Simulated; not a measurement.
# Y2Al2S6, PBE: a self-consistent calculation at fixed positions

Program: an electronic-structure code (development build), plane waves with its own PAW datasets. The cell is a known structure type with other elements put in, then strained and with its atoms displaced. It was generated, and needn't be a real material.

## Input

Lengths are in Å, energies in eV and positions fractional. Keys for the starting density, mixing and convergence are left out.

```yaml
crystal:
  lattice:
    - [2.256225, 3.691426, 0.046538]
    - [-2.204932, 3.661813, 0.076793]
    - [-0.086488, 0.203555, 11.779047]
  atoms:
    - { symbol: "Y", position: [0.998344, 0.021596, 0.999152] }
    - { symbol: "Y", position: [0.011724, 0.030661, 0.499136] }
    - { symbol: Al, position: [0.344846, 0.336674, 0.257767] }
    - { symbol: Al, position: [0.678793, 0.660017, 0.730179] }
    - { symbol: S, position: [0.989258, 0.98755, 0.244989] }
    - { symbol: S, position: [0.99331, 0.021639, 0.744952] }
    - { symbol: S, position: [0.35277, 0.317847, 0.085637] }
    - { symbol: S, position: [0.647834, 0.697467, 0.576208] }
    - { symbol: S, position: [0.303876, 0.336599, 0.415635] }
    - { symbol: S, position: [0.664228, 0.643774, 0.926604] }
kpoints:
  mp_grid: { grid: [5, 5, 2], shift: [0.0, 0.0, 0.5] }
magnetization:
  spin_polarized: false
scf:
  occupations: { method: fermi_dirac }
  lower_state_search: "off"
hamiltonian:
  pseudopotentials: { kind: paw }
  xc: pbe
basis:
  ecutwfc: 420
```

## Result

- Free energy: -14193.9187 eV per cell, -1419.3919 eV per atom (its zero depends on the PAW datasets)
- Energy extrapolated to zero smearing: -14193.9185 eV per cell
- Valence electrons: 64
- k-points at the start of the run: 25
- Spin: not polarised

Electrons near each atom are the smooth valence density's integral over a sphere (radii in Å: Y 1.40, Al 1.40, S 1.32). The spheres may overlap, only waves up to 11 Å⁻¹ are summed, and the values aren't ionic charges.

| Atom | Electrons |
|---|---|
| Y 1 | 8.98 |
| Y 2 | 9.03 |
| Al 3 | 3.16 |
| Al 4 | 2.95 |
| S 5 | 5.45 |
| S 6 | 5.45 |
| S 7 | 5.70 |
| S 8 | 5.87 |
| S 9 | 5.87 |
| S 10 | 5.59 |

Long-wave Fourier components of the smooth valence density, as its integral over the cell times exp(-iG·r), in electrons:

| h k l | d, Å | Re | Im |
|---|---|---|---|
| 0 0 1 | 11.773 | -0.38 | -0.69 |
| 0 0 2 | 5.886 | 14.3 | -0.88 |
| 0 0 3 | 3.924 | 0.72 | 0.00 |
| 1 0 0 | 3.837 | 12.1 | -0.24 |
| 0 1 0 | 3.790 | 12.4 | -2.54 |
| 1 1 0 | 3.675 | 11.4 | -2.65 |
| 1 0 1 | 3.654 | -7.89 | 1.14 |
| 1 0 -1 | 3.642 | 6.89 | 1.14 |
| 0 1 1 | 3.639 | -7.32 | -0.21 |
| 0 1 -1 | 3.576 | 6.14 | -0.44 |
| 1 1 1 | 3.542 | 9.35 | 1.41 |
| 1 1 -1 | 3.474 | -6.44 | 0.41 |
| 0 1 2 | 3.231 | 3.29 | -2.35 |
| 1 0 2 | 3.222 | 3.12 | 0.47 |

This state isn't known to be the ground state.
